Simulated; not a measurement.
# Co2Cl4, r2SCANh: a self-consistent calculation at fixed positions

Program: an electronic-structure code (development build), plane waves with its own PAW datasets. The cell is a known structure type with other elements put in, at an estimated volume. It was generated, and needn't be a real material.

## Input

Lengths are in Å, energies in eV and positions fractional. Keys for the starting density, mixing and convergence are left out.

```yaml
crystal:
  lattice:
    - [5.601456, 0.0, 0.0]
    - [0.0, 5.601456, 0.0]
    - [0.0, 0.0, 3.655558]
  atoms:
    - { symbol: Co, position: [0.0, 0.0, 0.0], spin: 3.0 }
    - { symbol: Co, position: [0.5, 0.5, 0.5], spin: -3.0 }
    - { symbol: Cl, position: [0.3028, 0.3028, 0.0], spin: 0.0 }
    - { symbol: Cl, position: [0.1972, 0.8028, 0.5], spin: 0.0 }
    - { symbol: Cl, position: [0.6972, 0.6972, 0.0], spin: 0.0 }
    - { symbol: Cl, position: [0.8028, 0.1972, 0.5], spin: 0.0 }
kpoints:
  mp_grid: { grid: [2, 2, 3], shift: [0, 0, 0] }
magnetization:
  spin_polarized: true
scf:
  occupations: { method: fermi_dirac }
hamiltonian:
  pseudopotentials: { kind: paw }
  xc: r2scanh
basis:
  ecutwfc: 500
```

## Result

The hybrid ran on the mesh above. Its free energy and density were then corrected to a 3×3×5 mesh, by adding the change that an r2SCAN run showed between the two meshes.

- Free energy: -14601.6598 eV per cell, -2433.6100 eV per atom (its zero depends on the PAW datasets)
- Valence electrons: 62
- k-points at the start of the run: 6
- Spin: collinear
- Total spin moment of the cell: about 0.0 μB

Electrons near each atom are the smooth valence density's integral over a sphere (radii in Å: Co 1.39, Cl 1.28). The spheres may overlap, only waves up to 11 Å⁻¹ are summed, and the values aren't ionic charges. The spin moments are the program's own, from other spheres that don't overlap.

| Atom | Electrons | Spin moment, μB |
|---|---|---|
| Co 1 | 16.21 | 2.62 |
| Co 2 | 16.21 | -2.62 |
| Cl 3 | 6.34 | -0.03 |
| Cl 4 | 6.34 | 0.03 |
| Cl 5 | 6.34 | -0.03 |
| Cl 6 | 6.34 | 0.03 |

Long-wave Fourier components of the smooth valence density, as its integral over the cell times exp(-iG·r), in electrons:

| h k l | d, Å | Re | Im |
|---|---|---|---|
| 1 1 0 | 3.961 | 29.6 | 0.00 |
| 1 -1 0 | 3.961 | 29.6 | 0.00 |
| 0 1 1 | 3.061 | 20.3 | 0.00 |
| 0 1 -1 | 3.061 | 20.3 | 0.00 |
| 1 0 1 | 3.061 | 20.3 | 0.00 |
| 1 0 -1 | 3.061 | 20.3 | 0.00 |
| 0 2 0 | 2.801 | 14.2 | 0.00 |
| 2 0 0 | 2.801 | 14.2 | 0.00 |
| 1 1 1 | 2.686 | -10.5 | 0.00 |
| 1 1 -1 | 2.686 | -10.5 | 0.00 |
| 1 -1 1 | 2.686 | 10.5 | 0.00 |
| 1 -1 -1 | 2.686 | 10.5 | 0.00 |
| 1 2 0 | 2.505 | 6.05 | 0.00 |
| 1 -2 0 | 2.505 | -6.05 | 0.00 |

This state isn't known to be the ground state.
